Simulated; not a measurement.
# Te2K2F8, a composed functional: a self-consistent calculation at fixed positions

Program: an electronic-structure code (development build), plane waves with its own PAW datasets. The cell is a known structure type with other elements put in, at an estimated volume, with no exact symmetry. It was generated, and needn't be a real material.

## Input

Lengths are in Å, energies in eV and positions fractional. Keys for the starting density, mixing and convergence are left out.

```yaml
crystal:
  lattice:
    - [-0.00246242, 5.9551479, 0.00251791]
    - [5.9342644, -0.00246242, 0.00048753]
    - [2.96545855, 2.97406166, -5.39220512]
  atoms:
    - { symbol: Te, position: [0.493204, 0.016093, 0.991682] }
    - { symbol: Te, position: [0.995312, 0.509654, 0.0025] }
    - { symbol: K, position: [0.742614, 0.761667, 0.507168] }
    - { symbol: K, position: [0.255698, 0.279897, 0.467322] }
    - { symbol: F, position: [0.559714, 0.03387, 0.253224] }
    - { symbol: F, position: [0.027505, 0.212202, 0.23945] }
    - { symbol: F, position: [0.232869, 0.715153, 0.247471] }
    - { symbol: F, position: [0.747112, 0.528538, 0.238677] }
    - { symbol: F, position: [0.953414, 0.789281, 0.761461] }
    - { symbol: F, position: [0.445183, 0.921844, 0.797059] }
    - { symbol: F, position: [0.255964, 0.462888, 0.762279] }
    - { symbol: F, position: [0.777231, 0.301665, 0.749553] }
kpoints:
  mp_grid: { grid: [4, 4, 4], shift: [0.5, 0.5, 0.5] }
magnetization:
  spin_polarized: false
scf:
  occupations: { method: fermi_dirac }
  lower_state_search: "off"
hamiltonian:
  pseudopotentials: { kind: paw }
  xc: { exchange: r2scan, correlation: pbe }
basis:
  ecutwfc: 500
```

## Result

- Free energy: -23551.2890 eV per cell, -1962.6074 eV per atom (its zero depends on the PAW datasets)
- Energy extrapolated to zero smearing: -23551.1650 eV per cell
- Valence electrons: 106
- k-points at the start of the run: 32
- Spin: not polarised

Electrons near each atom are the smooth valence density's integral over a sphere (radii in Å: Te 1.40, K 1.40, F 0.96). The spheres may overlap, only waves up to 11 Å⁻¹ are summed, and the values aren't ionic charges.

| Atom | Electrons |
|---|---|
| Te 1 | 15.03 |
| Te 2 | 15.61 |
| K 3 | 7.90 |
| K 4 | 7.88 |
| F 5 | 6.78 |
| F 6 | 6.84 |
| F 7 | 6.84 |
| F 8 | 6.97 |
| F 9 | 6.84 |
| F 10 | 6.90 |
| F 11 | 6.87 |
| F 12 | 6.83 |

Long-wave Fourier components of the smooth valence density, as its integral over the cell times exp(-iG·r), in electrons:

| h k l | d, Å | Re | Im |
|---|---|---|---|
| 0 0 1 | 5.394 | 15.4 | -0.99 |
| 1 0 0 | 5.215 | 1.32 | 0.66 |
| 1 0 1 | 5.212 | -0.43 | -1.59 |
| 0 1 0 | 5.200 | -1.77 | 1.10 |
| 0 1 1 | 5.199 | -1.85 | -0.16 |
| 1 -1 0 | 4.205 | -26.4 | 1.03 |
| 1 1 1 | 4.202 | -23.3 | -1.27 |
| 1 -1 -1 | 3.317 | -32.6 | -3.76 |
| 1 1 0 | 3.316 | -31.0 | 0.40 |
| 1 -1 1 | 3.316 | -30.8 | -3.39 |
| 1 1 2 | 3.313 | -32.5 | -1.57 |
| 1 0 -1 | 3.079 | -0.34 | -0.66 |
| 1 0 2 | 3.077 | 1.87 | -5.32 |
| 0 1 -1 | 3.075 | 3.97 | 0.74 |

This state isn't known to be the ground state.
